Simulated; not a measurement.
# SnZr2N2H4, r2SCANh: a self-consistent calculation at fixed positions

Program: an electronic-structure code (development build), plane waves with its own PAW datasets. The cell is a known structure type with other elements put in, at an estimated volume. It was generated, and needn't be a real material.

## Input

Lengths are in Å, energies in eV and positions fractional. Keys for the starting density, mixing and convergence are left out.

```yaml
crystal:
  lattice:
    - [0.0, 3.431358, 0.0]
    - [5.647104, -1.715679, 0.0]
    - [1.441903, 0.0, -5.125289]
  atoms:
    - { symbol: Sn, position: [0.0, 0.0, 0.0] }
    - { symbol: Zr, position: [0.8812, 0.7624, 0.7537] }
    - { symbol: Zr, position: [0.1188, 0.2376, 0.2463] }
    - { symbol: "N", position: [0.6067, 0.2134, 0.7706] }
    - { symbol: "N", position: [0.3933, 0.7866, 0.2294] }
    - { symbol: H, position: [0.61, 0.22, 0.566] }
    - { symbol: H, position: [0.39, 0.78, 0.434] }
    - { symbol: H, position: [0.701, 0.402, 0.7762] }
    - { symbol: H, position: [0.299, 0.598, 0.2238] }
kpoints:
  mp_grid: { grid: [4, 2, 2], shift: [0, 0, 0] }
magnetization:
  spin_polarized: false
scf:
  occupations: { method: fermi_dirac }
hamiltonian:
  pseudopotentials: { kind: paw }
  xc: r2scanh
basis:
  ecutwfc: 500
```

## Result

The hybrid ran on the mesh above. Its free energy and density were then corrected to a 6×4×4 mesh, by adding the change that an r2SCAN run showed between the two meshes.

- Free energy: -15244.7234 eV per cell, -1693.8582 eV per atom (its zero depends on the PAW datasets)
- Valence electrons: 52
- k-points at the start of the run: 12
- Spin: not polarised

Electrons near each atom are the smooth valence density's integral over a sphere (radii in Å: Sn 1.40, Zr 1.40, N 1.02, H 0.66). The spheres may overlap, only waves up to 11 Å⁻¹ are summed, and the values aren't ionic charges.

| Atom | Electrons |
|---|---|
| Sn 1 | 13.71 |
| Zr 2 | 10.60 |
| Zr 3 | 10.60 |
| N 4 | 5.16 |
| N 5 | 5.16 |
| H 6 | 0.88 |
| H 7 | 0.88 |
| H 8 | 0.91 |
| H 9 | 0.91 |

Long-wave Fourier components of the smooth valence density, as its integral over the cell times exp(-iG·r), in electrons:

| h k l | d, Å | Re | Im |
|---|---|---|---|
| 0 1 0 | 5.436 | 14.0 | 0.00 |
| 0 0 1 | 5.125 | 11.7 | 0.00 |
| 0 1 1 | 4.366 | 3.17 | 0.00 |
| 0 1 -1 | 3.309 | 13.7 | 0.00 |
| 1 0 0 | 3.272 | 11.5 | 0.00 |
| 1 -1 0 | 3.272 | 11.5 | 0.00 |
| 1 0 1 | 2.866 | -4.80 | 0.00 |
| 1 -1 -1 | 2.866 | -4.80 | 0.00 |
| 0 2 1 | 2.726 | 7.72 | 0.00 |
| 0 2 0 | 2.718 | -9.09 | 0.00 |
| 1 0 -1 | 2.661 | 19.7 | 0.00 |
| 1 -1 1 | 2.661 | 19.7 | 0.00 |
| 0 1 2 | 2.606 | 6.48 | 0.00 |
| 0 0 2 | 2.563 | -8.76 | 0.00 |

This state isn't known to be the ground state.
